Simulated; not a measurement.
# Yb3Ir6, r2SCAN: a self-consistent calculation at fixed positions

Program: an electronic-structure code (development build), plane waves with its own PAW datasets. The cell is a known structure type with other elements put in, at an estimated volume. It was generated, and needn't be a real material.

## Input

Lengths are in Å, energies in eV and positions fractional. Keys for the starting density, mixing and convergence are left out.

```yaml
crystal:
  lattice:
    - [2.52604917, 4.37524316, 0.0]
    - [-2.52604917, 4.37524316, 0.0]
    - [0.0, 0.0, 6.89856533]
  atoms:
    - { symbol: Yb, position: [0.5, 0.5, 0.5], spin: 1.0 }
    - { symbol: Yb, position: [0.5, 0.0, 0.83333], spin: 1.0 }
    - { symbol: Yb, position: [0.0, 0.5, 0.16667], spin: 1.0 }
    - { symbol: Ir, position: [0.16667, 0.16667, 0.5], spin: 1.0 }
    - { symbol: Ir, position: [0.83333, 0.33334, 0.83333], spin: 1.0 }
    - { symbol: Ir, position: [0.66666, 0.16667, 0.16667], spin: 1.0 }
    - { symbol: Ir, position: [0.83333, 0.83333, 0.5], spin: 1.0 }
    - { symbol: Ir, position: [0.16667, 0.66666, 0.83333], spin: 1.0 }
    - { symbol: Ir, position: [0.33334, 0.83333, 0.16667], spin: 1.0 }
kpoints:
  mp_grid: { grid: [4, 4, 3], shift: [0.0, 0.0, 0.5] }
magnetization:
  spin_polarized: true
scf:
  occupations: { method: gaussian, width: 0.1299 }
hamiltonian:
  pseudopotentials: { kind: paw }
  xc: r2scan
basis:
  ecutwfc: 500
```

## Result

- Free energy: -113110.3978 eV per cell, -12567.8220 eV per atom (its zero depends on the PAW datasets)
- Energy extrapolated to zero smearing: -113110.3319 eV per cell
- Valence electrons: 174
- k-points at the start of the run: 26 (the crystal's symmetry wasn't imposed)
- Spin: collinear
- Total spin moment of the cell: about 2.9 μB

Electrons near each atom are the smooth valence density's integral over a sphere (radii in Å: Yb 1.40, Ir 1.40). The spheres may overlap, only waves up to 11 Å⁻¹ are summed, and the values aren't ionic charges. The spin moments are the program's own, from other spheres that don't overlap.

| Atom | Electrons | Spin moment, μB |
|---|---|---|
| Yb 1 | 22.42 | 0.59 |
| Yb 2 | 22.43 | 0.59 |
| Yb 3 | 22.43 | 0.55 |
| Ir 4 | 16.04 | 0.20 |
| Ir 5 | 16.04 | 0.20 |
| Ir 6 | 16.03 | 0.18 |
| Ir 7 | 16.04 | 0.20 |
| Ir 8 | 16.04 | 0.20 |
| Ir 9 | 16.03 | 0.18 |

Long-wave Fourier components of the smooth valence density, as its integral over the cell times exp(-iG·r), in electrons:

| h k l | d, Å | Re | Im |
|---|---|---|---|
| 0 1 0 | 4.375 | -6.56 | 0.00 |
| 1 0 0 | 4.375 | -6.55 | 0.00 |
| 1 1 0 | 4.375 | -6.56 | 0.00 |
| 0 1 1 | 3.695 | 6.45 | 11.2 |
| 0 1 -1 | 3.695 | 6.45 | -11.2 |
| 1 0 1 | 3.695 | 6.45 | -11.2 |
| 1 0 -1 | 3.695 | 6.45 | 11.2 |
| 1 1 1 | 3.695 | -12.9 | 0.01 |
| 1 1 -1 | 3.695 | -12.9 | -0.01 |
| 0 1 2 | 2.709 | -6.37 | 11.1 |
| 0 1 -2 | 2.709 | -6.37 | -11.1 |
| 1 0 2 | 2.709 | -6.38 | -11.1 |
| 1 0 -2 | 2.709 | -6.38 | 11.1 |
| 1 1 2 | 2.709 | 12.8 | 0.01 |

This state isn't known to be the ground state.
